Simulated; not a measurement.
# In2Be2Na2, a composed functional: a self-consistent calculation at fixed positions

Program: an electronic-structure code (development build), plane waves with its own PAW datasets. The cell is a known structure type with other elements put in, at an estimated volume. It was generated, and needn't be a real material.

## Input

Lengths are in Å, energies in eV and positions fractional. Keys for the starting density, mixing and convergence are left out.

```yaml
crystal:
  lattice:
    - [4.029292, 0.0, 0.0]
    - [-2.014646, 3.48947, 0.0]
    - [0.0, 0.0, 9.062017]
  atoms:
    - { symbol: In, position: [0.3333, 0.6667, 0.25] }
    - { symbol: In, position: [0.6666, 0.3333, 0.75] }
    - { symbol: Be, position: [0.3333, 0.6667, 0.75] }
    - { symbol: Be, position: [0.6666, 0.3333, 0.25] }
    - { symbol: Na, position: [0.0, 0.0, 0.0] }
    - { symbol: Na, position: [0.0, 0.0, 0.5] }
kpoints:
  mp_grid: { grid: [5, 5, 2], shift: [0.0, 0.0, 0.0] }
magnetization:
  spin_polarized: false
scf:
  occupations: { method: methfessel_paxton, width: 0.2669 }
  lower_state_search: "off"
hamiltonian:
  pseudopotentials: { kind: paw }
  xc: { exchange: r2scan, correlation: pbe }
basis:
  ecutwfc: 500
```

## Result

- Free energy: -14384.3148 eV per cell, -2397.3858 eV per atom (its zero depends on the PAW datasets)
- Energy extrapolated to zero smearing: -14384.3116 eV per cell
- Valence electrons: 48
- k-points at the start of the run: 18
- Spin: not polarised

Electrons near each atom are the smooth valence density's integral over a sphere (radii in Å: In 1.40, Be 1.31, Na 1.40). The spheres may overlap, only waves up to 11 Å⁻¹ are summed, and the values aren't ionic charges.

| Atom | Electrons |
|---|---|
| In 1 | 11.64 |
| In 2 | 11.64 |
| Be 3 | 1.90 |
| Be 4 | 1.90 |
| Na 5 | 8.28 |
| Na 6 | 8.28 |

Long-wave Fourier components of the smooth valence density, as its integral over the cell times exp(-iG·r), in electrons:

| h k l | d, Å | Re | Im |
|---|---|---|---|
| 0 0 2 | 4.531 | -7.15 | 0.00 |
| 0 1 0 | 3.490 | 4.81 | 0.00 |
| 1 0 0 | 3.490 | 4.81 | 0.00 |
| 1 -1 0 | 3.490 | 4.81 | 0.00 |
| 0 1 1 | 3.256 | 12.8 | 0.00 |
| 0 1 -1 | 3.256 | -12.8 | 0.00 |
| 1 0 1 | 3.256 | -12.8 | 0.00 |
| 1 0 -1 | 3.256 | 12.8 | 0.00 |
| 1 -1 1 | 3.256 | 12.8 | 0.00 |
| 1 -1 -1 | 3.256 | -12.8 | 0.00 |
| 0 1 2 | 2.765 | 20.2 | 0.00 |
| 0 1 -2 | 2.765 | 20.2 | 0.00 |
| 1 0 2 | 2.765 | 20.2 | 0.00 |
| 1 0 -2 | 2.765 | 20.2 | 0.00 |

This state isn't known to be the ground state.
